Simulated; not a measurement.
# NS2Cl6Sb, PBE: a self-consistent calculation at fixed positions

Program: an electronic-structure code (development build), plane waves with its own PAW datasets. The cell is strained, with displaced atoms. It was generated, and needn't be a real material.

## Input

Lengths are in Å, energies in eV and positions fractional. Keys for the starting density, mixing and convergence are left out.

```yaml
crystal:
  lattice:
    - [0.041134, 0.086129, 7.153631]
    - [4.671082, -4.024421, 3.555284]
    - [4.553276, 3.935032, -3.501181]
  atoms:
    - { symbol: "N", position: [0.005334, 0.494867, 0.507631] }
    - { symbol: S, position: [0.18083, 0.327041, 0.674226] }
    - { symbol: S, position: [0.813893, 0.683787, 0.31895] }
    - { symbol: Cl, position: [0.301357, 0.703298, 0.30285] }
    - { symbol: Cl, position: [0.711471, 0.29688, 0.716245] }
    - { symbol: Sb, position: [0.018207, 0.990612, 0.009014] }
    - { symbol: Cl, position: [0.235821, 0.173211, 0.167875] }
    - { symbol: Cl, position: [0.247048, 0.814821, 0.819972] }
    - { symbol: Cl, position: [0.758102, 0.169657, 0.181686] }
    - { symbol: Cl, position: [0.759555, 0.813521, 0.812007] }
kpoints:
  mp_grid: { grid: [4, 3, 3], shift: [0.5, 0.0, 0.5] }
magnetization:
  spin_polarized: false
scf:
  occupations: { method: fermi_dirac, width: 0.0415 }
  lower_state_search: "off"
hamiltonian:
  pseudopotentials: { kind: paw }
  xc: pbe
basis:
  ecutwfc: 420
```

## Result

- Free energy: -15151.7501 eV per cell, -1515.1750 eV per atom (its zero depends on the PAW datasets)
- Energy extrapolated to zero smearing: -15151.7501 eV per cell
- Valence electrons: 74
- k-points at the start of the run: 18
- Spin: not polarised

Electrons near each atom are the smooth valence density's integral over a sphere (radii in Å: N 1.02, S 1.32, Cl 1.28, Sb 1.40). The spheres may overlap, only waves up to 11 Å⁻¹ are summed, and the values aren't ionic charges.

| Atom | Electrons |
|---|---|
| N 1 | 5.67 |
| S 2 | 6.38 |
| S 3 | 5.78 |
| Cl 4 | 6.22 |
| Cl 5 | 6.20 |
| Sb 6 | 13.24 |
| Cl 7 | 6.26 |
| Cl 8 | 6.21 |
| Cl 9 | 6.19 |
| Cl 10 | 6.17 |

Long-wave Fourier components of the smooth valence density, as its integral over the cell times exp(-iG·r), in electrons:

| h k l | d, Å | Re | Im |
|---|---|---|---|
| 0 1 0 | 6.121 | 10.9 | 1.28 |
| 0 0 1 | 6.004 | 11.0 | -0.11 |
| 1 1 0 | 5.685 | 10.9 | -1.20 |
| 1 0 -1 | 5.619 | 10.8 | -0.89 |
| 1 0 0 | 5.410 | 18.1 | -1.16 |
| 1 1 -1 | 5.281 | 18.2 | -0.04 |
| 0 1 1 | 4.611 | 20.7 | -1.72 |
| 0 1 -1 | 4.021 | 20.7 | 1.54 |
| 2 1 -1 | 3.576 | 11.0 | -1.66 |
| 1 -1 -1 | 3.516 | 12.7 | -1.32 |
| 1 2 0 | 3.511 | 13.3 | -0.11 |
| 1 1 1 | 3.502 | 13.1 | -1.75 |
| 1 0 -2 | 3.437 | 13.4 | -0.68 |
| 1 -1 0 | 3.319 | 2.98 | -0.73 |

This state isn't known to be the ground state.
